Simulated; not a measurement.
# AgGa2, PBE: a self-consistent calculation at fixed positions

Program: an electronic-structure code (development build), plane waves with its own PAW datasets. The cell is a known structure type with other elements put in, then strained and with its atoms displaced. It was generated, and needn't be a real material.

## Input

Lengths are in Å, energies in eV and positions fractional. Keys for the starting density, mixing and convergence are left out.

```yaml
crystal:
  lattice:
    - [-0.039687, 3.043944, 3.00364]
    - [3.017566, 0.009319, 2.954634]
    - [3.008558, 2.98593, 0.018327]
  atoms:
    - { symbol: Ag, position: [0.046209, 0.915288, 0.028657] }
    - { symbol: Ga, position: [0.209481, 0.188048, 0.301176] }
    - { symbol: Ga, position: [0.838181, 0.698355, 0.724901] }
kpoints:
  mp_grid: { grid: [5, 5, 5], shift: [0.0, 0.0, 0.5] }
magnetization:
  spin_polarized: false
scf:
  occupations: { method: fermi_dirac }
  lower_state_search: "off"
hamiltonian:
  pseudopotentials: { kind: paw }
  xc: pbe
basis:
  ecutwfc: 420
```

## Result

- Free energy: -15155.9437 eV per cell, -5051.9812 eV per atom (its zero depends on the PAW datasets)
- Energy extrapolated to zero smearing: -15155.9271 eV per cell
- Valence electrons: 45
- k-points at the start of the run: 63
- Spin: not polarised

Electrons near each atom are the smooth valence density's integral over a sphere (radii in Å: Ag 1.40, Ga 1.40). The spheres may overlap, only waves up to 11 Å⁻¹ are summed, and the values aren't ionic charges.

| Atom | Electrons |
|---|---|
| Ag 1 | 18.47 |
| Ga 2 | 12.18 |
| Ga 3 | 12.17 |

Long-wave Fourier components of the smooth valence density, as its integral over the cell times exp(-iG·r), in electrons:

| h k l | d, Å | Re | Im |
|---|---|---|---|
| 1 0 0 | 3.525 | 21.0 | -5.16 |
| 1 1 1 | 3.464 | 10.0 | 0.37 |
| 0 1 0 | 3.449 | 12.5 | 7.23 |
| 0 0 1 | 3.436 | 8.93 | -2.09 |
| 0 1 1 | 3.033 | -5.25 | -0.46 |
| 1 0 1 | 3.009 | -6.18 | -1.62 |
| 1 1 0 | 2.969 | -3.83 | -0.36 |
| 1 -1 0 | 2.153 | 18.2 | -13.3 |
| 2 1 1 | 2.138 | 20.8 | -2.33 |
| 1 0 -1 | 2.132 | 20.5 | -1.76 |
| 1 1 2 | 2.119 | 23.2 | -0.43 |
| 1 2 1 | 2.111 | 19.8 | 11.5 |
| 0 1 -1 | 2.090 | 19.1 | 11.6 |
| 1 -1 -1 | 1.841 | -0.99 | -1.28 |

This state isn't known to be the ground state.
